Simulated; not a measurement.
# SnCoS4Cu2, r2SCAN with spin-orbit coupling: a self-consistent calculation at fixed positions

Program: an electronic-structure code (development build), plane waves with its own PAW datasets. The cell is strained, with displaced atoms. It was generated, and needn't be a real material.

## Input

Lengths are in Å, energies in eV and positions fractional. Keys for the starting density, mixing and convergence are left out.

```yaml
crystal:
  lattice:
    - [0.021998, 5.527664, 0.025969]
    - [5.430067, 0.021998, 0.043287]
    - [2.682754, 2.748867, -5.431128]
  atoms:
    - { symbol: Sn, position: [0.512137, 0.498778, 0.971216] }
    - { symbol: Co, position: [0.008984, 0.046393, 0.960563], spin: 3, spin_axis: [-0.0635, -0.99784, 0.01663] }
    - { symbol: S, position: [0.410929, 0.313314, 0.692301] }
    - { symbol: S, position: [0.661943, 0.118132, 0.223788] }
    - { symbol: S, position: [0.870165, 0.809056, 0.754324] }
    - { symbol: S, position: [0.137099, 0.679155, 0.25174] }
    - { symbol: Cu, position: [0.743854, 0.236244, 0.490774], spin: 1, spin_axis: [-0.0635, -0.99784, 0.01663] }
    - { symbol: Cu, position: [0.248514, 0.796133, 0.495906], spin: 1, spin_axis: [-0.0635, -0.99784, 0.01663] }
kpoints:
  mp_grid: { grid: [4, 4, 4], shift: [0.5, 0.0, 0.0] }
magnetization:
  noncollinear: true
  spin_orbit: true
scf:
  occupations: { method: gaussian, width: 0.0997 }
hamiltonian:
  pseudopotentials: { kind: paw_fr }
  xc: r2scan
basis:
  ecutwfc: 500
```

## Result

- Free energy: -28040.8509 eV per cell, -3505.1064 eV per atom (its zero depends on the PAW datasets)
- Energy extrapolated to zero smearing: -28040.8509 eV per cell
- Valence electrons: 93
- k-points at the start of the run: 64
- Spin: spinor wavefunctions
- Total spin moment of the cell: about (-0.2, -3.0, 0.1) μB

Electrons near each atom are the smooth valence density's integral over a sphere (radii in Å: Sn 1.40, Co 1.39, S 1.32, Cu 1.40). The spheres may overlap, only waves up to 11 Å⁻¹ are summed, and the values aren't ionic charges. The spin moments are the program's own, under a smooth weight round each atom that overlaps its neighbours', so an atom can show some of a neighbour's spin and they needn't add up to the total.

| Atom | Electrons | Spin moment (x, y, z), μB |
|---|---|---|
| Sn 1 | 12.40 | 0.00, -0.01, 0.00 |
| Co 2 | 16.47 | -0.14, -2.25, 0.04 |
| S 3 | 5.69 | -0.01, -0.11, 0.00 |
| S 4 | 5.53 | -0.01, -0.10, 0.00 |
| S 5 | 5.72 | 0.00, -0.05, 0.00 |
| S 6 | 5.29 | -0.01, -0.09, 0.00 |
| Cu 7 | 18.89 | -0.01, -0.09, 0.00 |
| Cu 8 | 18.74 | -0.01, -0.06, 0.00 |

Long-wave Fourier components of the smooth valence density, as the integral over the cell of the density times exp(-iG·r), in electrons:

| h k l | d, Å | Re | Im |
|---|---|---|---|
| 0 0 1 | 5.465 | -9.45 | 4.07 |
| 1 0 0 | 4.951 | 3.26 | 1.26 |
| 1 0 1 | 4.914 | 5.10 | 2.25 |
| 0 1 0 | 4.894 | 10.8 | -3.90 |
| 0 1 1 | 4.832 | -0.70 | -2.53 |
| 1 1 1 | 3.889 | -7.43 | -4.22 |
| 1 -1 0 | 3.858 | -8.88 | -5.02 |
| 1 1 0 | 3.196 | 49.7 | 3.87 |
| 1 -1 1 | 3.159 | 50.1 | 22.7 |
| 1 -1 -1 | 3.145 | 46.1 | -9.49 |
| 1 1 2 | 3.142 | 52.1 | -5.39 |
| 1 0 -1 | 3.055 | 5.13 | -0.07 |
| 0 1 -1 | 3.048 | -1.87 | -2.95 |
| 1 0 2 | 3.029 | 1.43 | 3.92 |

This state isn't known to be the ground state.
